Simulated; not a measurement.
# Ge2Br10, r2SCAN: a self-consistent calculation at fixed positions

Program: an electronic-structure code (development build), plane waves with its own PAW datasets. The cell is a slab in vacuum. It was generated, and needn't be a real material.

## Input

Lengths are in Å, energies in eV and positions fractional. Keys for the starting density, mixing and convergence are left out.

```yaml
crystal:
  lattice:
    - [6.546581, 0.0, 0.0]
    - [0.060163, 10.498597, 0.0]
    - [0.0, 0.0, 21.13919645]
  atoms:
    - { symbol: Ge, position: [0.161518, 0.149064, 0.58745056] }
    - { symbol: Ge, position: [0.82326, 0.665552, 0.5915459] }
    - { symbol: Br, position: [0.191062, 0.32211, 0.51824072] }
    - { symbol: Br, position: [0.166063, 0.5162, 0.41369235] }
    - { symbol: Br, position: [0.833134, 0.072079, 0.41358369] }
    - { symbol: Br, position: [0.834377, 0.812739, 0.51790659] }
    - { symbol: Br, position: [0.354169, 0.038603, 0.52802526] }
    - { symbol: Br, position: [0.352446, 0.820457, 0.40209665] }
    - { symbol: Br, position: [0.631294, 0.532954, 0.52875234] }
    - { symbol: Br, position: [0.626843, 0.298608, 0.40645423] }
    - { symbol: Br, position: [0.863863, 0.176903, 0.59790335] }
    - { symbol: Br, position: [0.15233, 0.655327, 0.58889573] }
kpoints:
  mp_grid: { grid: [3, 2, 1], shift: [0.5, 0.0, 0.0] }
magnetization:
  spin_polarized: false
scf:
  occupations: { method: fermi_dirac }
  lower_state_search: "off"
hamiltonian:
  pseudopotentials: { kind: paw }
  xc: r2scan
efield:
  axis: 3
  dipole_correction: true
basis:
  ecutwfc: 500
```

## Result

- Free energy: -36531.1625 eV per cell, -3044.2635 eV per atom (its zero depends on the PAW datasets)
- Energy extrapolated to zero smearing: -36530.9774 eV per cell
- Valence electrons: 98
- k-points at the start of the run: 4
- Spin: not polarised

Electrons near each atom are the smooth valence density's integral over a sphere (radii in Å: Ge 1.40, Br 1.40). The spheres may overlap, only waves up to 11 Å⁻¹ are summed, and the values aren't ionic charges.

| Atom | Electrons |
|---|---|
| Ge 1 | 13.65 |
| Ge 2 | 13.31 |
| Br 3 | 6.09 |
| Br 4 | 5.79 |
| Br 5 | 5.79 |
| Br 6 | 6.20 |
| Br 7 | 6.18 |
| Br 8 | 5.78 |
| Br 9 | 6.05 |
| Br 10 | 5.77 |
| Br 11 | 6.40 |
| Br 12 | 6.21 |

Long-wave Fourier components of the smooth valence density, as its integral over the cell times exp(-iG·r), in electrons:

| h k l | d, Å | Re | Im |
|---|---|---|---|
| 0 0 1 | 21.139 | -85.2 | 11.3 |
| 0 0 2 | 10.570 | 52.3 | -19.8 |
| 0 1 0 | 10.499 | 0.05 | -2.10 |
| 0 1 1 | 9.403 | -1.25 | 1.66 |
| 0 1 -1 | 9.403 | 1.35 | 2.01 |
| 0 1 2 | 7.449 | 1.93 | -0.98 |
| 0 1 -2 | 7.449 | -2.52 | -1.33 |
| 0 0 3 | 7.046 | -12.9 | 23.6 |
| 1 0 0 | 6.546 | 15.2 | -1.11 |
| 1 0 1 | 6.253 | -13.4 | 12.0 |
| 1 0 -1 | 6.253 | -11.7 | -9.56 |
| 0 1 3 | 5.851 | -1.98 | 0.35 |
| 0 1 -3 | 5.851 | 3.02 | 0.30 |
| 1 1 0 | 5.569 | -10.1 | -6.06 |

This state isn't known to be the ground state.
